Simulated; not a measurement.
# RhZn, PBE: a self-consistent calculation at fixed positions

Program: an electronic-structure code (development build), plane waves with its own PAW datasets. The cell is a known structure type with other elements put in, then strained and with its atoms displaced. It was generated, and needn't be a real material.

## Input

Lengths are in Å, energies in eV and positions fractional. Keys for the starting density, mixing and convergence are left out.

```yaml
crystal:
  lattice:
    - [2.884792, -0.068629, -0.013464]
    - [-0.068629, 2.977006, 0.007487]
    - [-0.013464, 0.007487, 2.953811]
  atoms:
    - { symbol: Rh, position: [0.99606, 0.035657, 0.017601] }
    - { symbol: Zn, position: [0.521576, 0.495655, 0.534651] }
kpoints:
  mp_grid: { grid: [6, 6, 6], shift: [0.0, 0.0, 0.5] }
magnetization:
  spin_polarized: false
scf:
  occupations: { method: methfessel_paxton, width: 0.0234 }
  lower_state_search: "off"
hamiltonian:
  pseudopotentials: { kind: paw }
  xc: pbe
basis:
  ecutwfc: 420
```

## Result

- Free energy: -9722.4436 eV per cell, -4861.2218 eV per atom (its zero depends on the PAW datasets)
- Energy extrapolated to zero smearing: -9722.4435 eV per cell
- Valence electrons: 29
- k-points at the start of the run: 108
- Spin: not polarised

Electrons near each atom are the smooth valence density's integral over a sphere (radii in Å: Rh 1.40, Zn 1.40). The spheres may overlap, only waves up to 11 Å⁻¹ are summed, and the values aren't ionic charges.

| Atom | Electrons |
|---|---|
| Rh 1 | 16.54 |
| Zn 2 | 11.90 |

Long-wave Fourier components of the smooth valence density, as its integral over the cell times exp(-iG·r), in electrons:

| h k l | d, Å | Re | Im |
|---|---|---|---|
| 0 1 0 | 2.974 | 1.98 | -2.61 |
| 0 0 1 | 2.954 | 2.37 | 0.65 |
| 1 0 0 | 2.882 | 2.17 | 1.38 |
| 1 -1 0 | 2.120 | 13.6 | 0.70 |
| 0 1 1 | 2.101 | 13.3 | -3.61 |
| 0 1 -1 | 2.091 | 13.5 | 0.79 |
| 1 0 -1 | 2.072 | 13.5 | 1.49 |
| 1 0 1 | 2.054 | 13.0 | -2.84 |
| 1 1 0 | 2.023 | 13.0 | -2.03 |
| 1 -1 -1 | 1.731 | -0.71 | 1.52 |
| 1 -1 1 | 1.714 | -0.08 | 2.76 |
| 1 1 -1 | 1.672 | -0.53 | -1.02 |
| 1 1 1 | 1.667 | -0.51 | 0.25 |
| 0 2 0 | 1.487 | 8.09 | -1.34 |

This state isn't known to be the ground state.
